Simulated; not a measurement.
# Ni2Ti2Sb2, a composed functional: a self-consistent calculation at fixed positions

Program: an electronic-structure code (development build), plane waves with its own PAW datasets. The cell is strained, with displaced atoms. It was generated, and needn't be a real material.

## Input

Lengths are in Å, energies in eV and positions fractional. Keys for the starting density, mixing and convergence are left out.

```yaml
crystal:
  lattice:
    - [-3.038748, 6.050232, 2.970105]
    - [2.990109, -0.054057, 3.02958]
    - [2.936628, 2.974344, -0.000576]
  atoms:
    - { symbol: Ni, position: [0.995839, 0.009453, 0.99517] }
    - { symbol: Ni, position: [0.499096, 0.506399, 0.000387] }
    - { symbol: Ti, position: [0.122088, 0.38332, 0.241647] }
    - { symbol: Ti, position: [0.626006, 0.876311, 0.246673] }
    - { symbol: Sb, position: [0.370917, 0.144546, 0.746276] }
    - { symbol: Sb, position: [0.87145, 0.622533, 0.746471] }
kpoints:
  mp_grid: { grid: [2, 3, 3], shift: [0, 0, 0] }
magnetization:
  spin_polarized: false
scf:
  occupations: { method: gaussian, width: 0.2043 }
hamiltonian:
  pseudopotentials: { kind: paw }
  xc: { preset: r2scan0, exx: 0.184 }
basis:
  ecutwfc: 500
```

## Result

The hybrid ran on the mesh above. Its free energy and density were then corrected to a 3×5×5 mesh, by adding the change that an r2SCAN run showed between the two meshes.

- Free energy: -29693.9591 eV per cell, -4948.9932 eV per atom (its zero depends on the PAW datasets)
- Valence electrons: 90
- k-points at the start of the run: 10
- Spin: not polarised

Electrons near each atom are the smooth valence density's integral over a sphere (radii in Å: Ni 1.38, Ti 1.40, Sb 1.40). The spheres may overlap, only waves up to 11 Å⁻¹ are summed, and the values aren't ionic charges.

| Atom | Electrons |
|---|---|
| Ni 1 | 18.10 |
| Ni 2 | 18.09 |
| Ti 3 | 10.76 |
| Ti 4 | 10.76 |
| Sb 5 | 13.34 |
| Sb 6 | 13.36 |

Long-wave Fourier components of the smooth valence density, as its integral over the cell times exp(-iG·r), in electrons:

| h k l | d, Å | Re | Im |
|---|---|---|---|
| 1 0 0 | 6.945 | 0.21 | 0.50 |
| 0 1 0 | 3.659 | -1.33 | -0.97 |
| 1 0 1 | 3.610 | 0.35 | 0.51 |
| 0 1 1 | 3.577 | 1.03 | -0.74 |
| 1 -1 0 | 3.518 | 30.3 | -1.84 |
| 2 0 0 | 3.472 | 28.4 | 4.75 |
| 0 0 1 | 3.435 | 29.2 | 4.19 |
| 1 1 1 | 3.435 | 28.7 | -4.34 |
| 1 1 0 | 3.015 | -4.70 | -0.06 |
| 2 0 1 | 3.012 | -4.71 | -0.70 |
| 1 -1 -1 | 2.975 | -4.50 | 0.47 |
| 2 -1 0 | 2.791 | -1.31 | 0.29 |
| 2 1 1 | 2.744 | 0.58 | 1.67 |
| 1 0 -1 | 2.730 | 0.02 | -0.21 |

This state isn't known to be the ground state.
